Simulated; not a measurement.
# ErCH3O, PBE: a self-consistent calculation at fixed positions

Program: an electronic-structure code (development build), plane waves with its own PAW datasets. The system is an isolated atom, molecule or cluster in a periodic box.

## Input

Lengths are in Å, energies in eV and positions fractional. Keys for the starting density, mixing and convergence are left out.

```yaml
crystal:
  lattice:
    - [16.838451, 0.0, 0.0]
    - [0.0, 16.838451, 0.0]
    - [0.0, 0.0, 16.838451]
  atoms:
    - { symbol: Er, position: [0.5, 0.5, 0.5], spin: 3 }
    - { symbol: C, position: [0.5, 0.5, 0.654627319] }
    - { symbol: H, position: [0.5, 0.561106524, 0.675989142] }
    - { symbol: H, position: [0.447080198, 0.469446738, 0.675989142] }
    - { symbol: H, position: [0.552919802, 0.469446738, 0.675989142] }
    - { symbol: O, position: [0.5, 0.5, 0.365336647] }
kpoints:
  mp_grid: { grid: [1, 1, 1], shift: [0.0, 0.0, 0.0] }
magnetization:
  spin_polarized: true
scf:
  occupations: { method: cold, width: 0.0238 }
hamiltonian:
  pseudopotentials: { kind: paw }
  xc: pbe
basis:
  ecutwfc: 420
```

## Result

- Free energy: -12950.1932 eV per cell, -2158.3655 eV per atom (its zero depends on the PAW datasets)
- Energy extrapolated to zero smearing: -12950.1932 eV per cell
- Valence electrons: 35
- k-points at the start of the run: 1
- Spin: collinear
- Total spin moment of the cell: about 3.0 μB

Electrons near each atom are the smooth valence density's integral over a sphere (radii in Å: Er 1.40, C 1.06, H 0.66, O 0.95). The spheres may overlap, only waves up to 11 Å⁻¹ are summed, and the values aren't ionic charges. The spin moments are the program's own, from other spheres that don't overlap.

| Atom | Electrons | Spin moment, μB |
|---|---|---|
| Er 1 | 19.84 | 2.35 |
| C 2 | 4.34 | 0.01 |
| H 3 | 0.87 | 0.00 |
| H 4 | 0.87 | 0.00 |
| H 5 | 0.87 | 0.00 |
| O 6 | 5.37 | 0.47 |

Long-wave Fourier components of the smooth valence density, as its integral over the cell times exp(-iG·r), in electrons:

| h k l | d, Å | Re | Im |
|---|---|---|---|
| 0 0 1 | 16.838 | -28.8 | 1.14 |
| 0 1 0 | 16.838 | -34.4 | -0.01 |
| 1 0 0 | 16.838 | -34.4 | 0.00 |
| 0 1 1 | 11.907 | 28.3 | -1.02 |
| 0 1 -1 | 11.907 | 28.3 | 1.03 |
| 1 0 1 | 11.907 | 28.3 | -1.02 |
| 1 0 -1 | 11.907 | 28.3 | 1.02 |
| 1 1 0 | 11.907 | 33.8 | -0.01 |
| 1 -1 0 | 11.907 | 33.8 | 0.01 |
| 1 1 1 | 9.722 | -27.9 | 0.92 |
| 1 1 -1 | 9.722 | -27.9 | -0.91 |
| 1 -1 1 | 9.722 | -27.9 | 0.91 |
| 1 -1 -1 | 9.722 | -27.9 | -0.92 |
| 0 0 2 | 8.419 | 15.9 | 0.31 |

This state isn't known to be the ground state.
